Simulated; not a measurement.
# LaMnF3, LDA with spin-orbit coupling: a self-consistent calculation at fixed positions

Program: an electronic-structure code (development build), plane waves with its own PAW datasets. The cell is a known structure type with other elements put in, at an estimated volume. It was generated, and needn't be a real material.

## Input

Lengths are in Å, energies in eV and positions fractional. Keys for the starting density, mixing and convergence are left out.

```yaml
crystal:
  lattice:
    - [3.87399857, 0.0, 0.0]
    - [0.0, 3.87399857, 0.0]
    - [0.0, 0.0, 3.87399857]
  atoms:
    - { symbol: La, position: [0.0, 0.0, 0.0] }
    - { symbol: Mn, position: [0.5, 0.5, 0.5], spin: 4.5, spin_axis: [0.0, 0.0, 1.0] }
    - { symbol: F, position: [0.0, 0.5, 0.5] }
    - { symbol: F, position: [0.5, 0.0, 0.5] }
    - { symbol: F, position: [0.5, 0.5, 0.0] }
kpoints:
  mp_grid: { grid: [5, 5, 5], shift: [0.5, 0.5, 0.5] }
magnetization:
  noncollinear: true
  spin_orbit: true
scf:
  occupations: { method: fermi_dirac }
hamiltonian:
  pseudopotentials: { kind: paw_fr }
  xc: lda
basis:
  ecutwfc: 420
```

## Result

- Free energy: -12304.8306 eV per cell, -2460.9661 eV per atom (its zero depends on the PAW datasets)
- Energy extrapolated to zero smearing: -12304.7461 eV per cell
- Valence electrons: 47
- k-points at the start of the run: 18
- Spin: spinor wavefunctions
- Total spin moment of the cell: about (0.0, 0.0, 2.1) μB

Electrons near each atom are the smooth valence density's integral over a sphere (radii in Å: La 1.40, Mn 1.40, F 0.96). The spheres may overlap, only waves up to 11 Å⁻¹ are summed, and the values aren't ionic charges. The spin moments are the program's own, under a smooth weight round each atom that overlaps its neighbours', so an atom can show some of a neighbour's spin and they needn't add up to the total.

| Atom | Electrons | Spin moment (x, y, z), μB |
|---|---|---|
| La 1 | 8.33 | 0.00, 0.00, -0.17 |
| Mn 2 | 15.73 | 0.00, 0.00, 2.10 |
| F 3 | 6.77 | 0.00, 0.00, 0.24 |
| F 4 | 6.77 | 0.00, 0.00, 0.24 |
| F 5 | 6.77 | 0.00, 0.00, 0.24 |

Long-wave Fourier components of the smooth valence density, as its integral over the cell times exp(-iG·r), in electrons:

| h k l | d, Å | Re | Im |
|---|---|---|---|
| 0 0 1 | 3.874 | -12.1 | 0.00 |
| 0 1 0 | 3.874 | -12.1 | 0.00 |
| 1 0 0 | 3.874 | -12.1 | 0.00 |
| 0 1 1 | 2.739 | 8.24 | 0.00 |
| 0 1 -1 | 2.739 | 8.24 | 0.00 |
| 1 0 1 | 2.739 | 8.24 | 0.00 |
| 1 0 -1 | 2.739 | 8.24 | 0.00 |
| 1 1 0 | 2.739 | 8.24 | 0.00 |
| 1 -1 0 | 2.739 | 8.24 | 0.00 |
| 1 1 1 | 2.237 | 6.82 | 0.00 |
| 1 1 -1 | 2.237 | 6.82 | 0.00 |
| 1 -1 1 | 2.237 | 6.82 | 0.00 |
| 1 -1 -1 | 2.237 | 6.82 | 0.00 |
| 0 0 2 | 1.937 | 20.1 | 0.00 |

This state isn't known to be the ground state.
